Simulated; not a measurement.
# LiMnO2, HSE06: a self-consistent calculation at fixed positions

Program: an electronic-structure code (development build), plane waves with its own PAW datasets. The cell is a known structure type with other elements put in, at an estimated volume. It was generated, and needn't be a real material.

## Input

Lengths are in Å, energies in eV and positions fractional. Keys for the starting density, mixing and convergence are left out.

```yaml
crystal:
  lattice:
    - [0.76422728, -2.7252006, 0.0]
    - [0.0, 1.46975276, -2.41879718]
    - [4.47688584, 2.7252006, 0.0]
  atoms:
    - { symbol: Li, position: [0.0, 0.0, 0.0] }
    - { symbol: Mn, position: [0.5, 0.5, 0.5], spin: 4.5 }
    - { symbol: O, position: [0.222, 0.778, 0.666] }
    - { symbol: O, position: [0.778, 0.222, 0.334] }
kpoints:
  mp_grid: { grid: [3, 3, 1], shift: [0, 0, 0] }
magnetization:
  spin_polarized: true
scf:
  occupations: { method: cold, width: 0.0151 }
hamiltonian:
  pseudopotentials: { kind: paw }
  xc: hse06
basis:
  ecutwfc: 420
```

## Result

The hybrid ran on the mesh above. Its free energy and density were then corrected to a 7×7×4 mesh, by adding the change that a PBE run showed between the two meshes.

- Free energy: -5237.9229 eV per cell, -1309.4807 eV per atom (its zero depends on the PAW datasets)
- Valence electrons: 30
- k-points at the start of the run: 4
- Spin: collinear
- Total spin moment of the cell: about 2.0 μB

Electrons near each atom are the smooth valence density's integral over a sphere (radii in Å: Li 1.40, Mn 1.40, O 0.95). The spheres may overlap, only waves up to 11 Å⁻¹ are summed, and the values aren't ionic charges. The spin moments are the program's own, from other spheres that don't overlap.

| Atom | Electrons | Spin moment, μB |
|---|---|---|
| Li 1 | 2.73 | 0.00 |
| Mn 2 | 16.98 | 1.63 |
| O 3 | 5.95 | 0.03 |
| O 4 | 5.95 | 0.03 |

Long-wave Fourier components of the smooth valence density, as its integral over the cell times exp(-iG·r), in electrons:

| h k l | d, Å | Re | Im |
|---|---|---|---|
| 0 0 1 | 4.980 | -16.0 | 0.00 |
| 0 0 2 | 2.490 | 6.74 | 0.00 |
| 0 1 0 | 2.419 | -5.96 | 0.00 |
| 1 -1 -1 | 2.419 | -6.02 | 0.00 |
| 1 0 0 | 2.419 | -5.96 | 0.00 |
| 0 1 1 | 2.329 | 3.36 | 0.00 |
| 1 -1 0 | 2.329 | 3.33 | 0.00 |
| 1 0 -1 | 2.329 | 3.36 | 0.00 |
| 0 1 -1 | 2.049 | 14.0 | 0.00 |
| 1 -1 -2 | 2.049 | 14.2 | 0.00 |
| 1 0 1 | 2.049 | 14.0 | 0.00 |
| 0 1 2 | 1.895 | -1.28 | 0.00 |
| 1 0 -2 | 1.895 | -1.28 | 0.00 |
| 1 -1 1 | 1.895 | -1.22 | 0.00 |

This state isn't known to be the ground state.
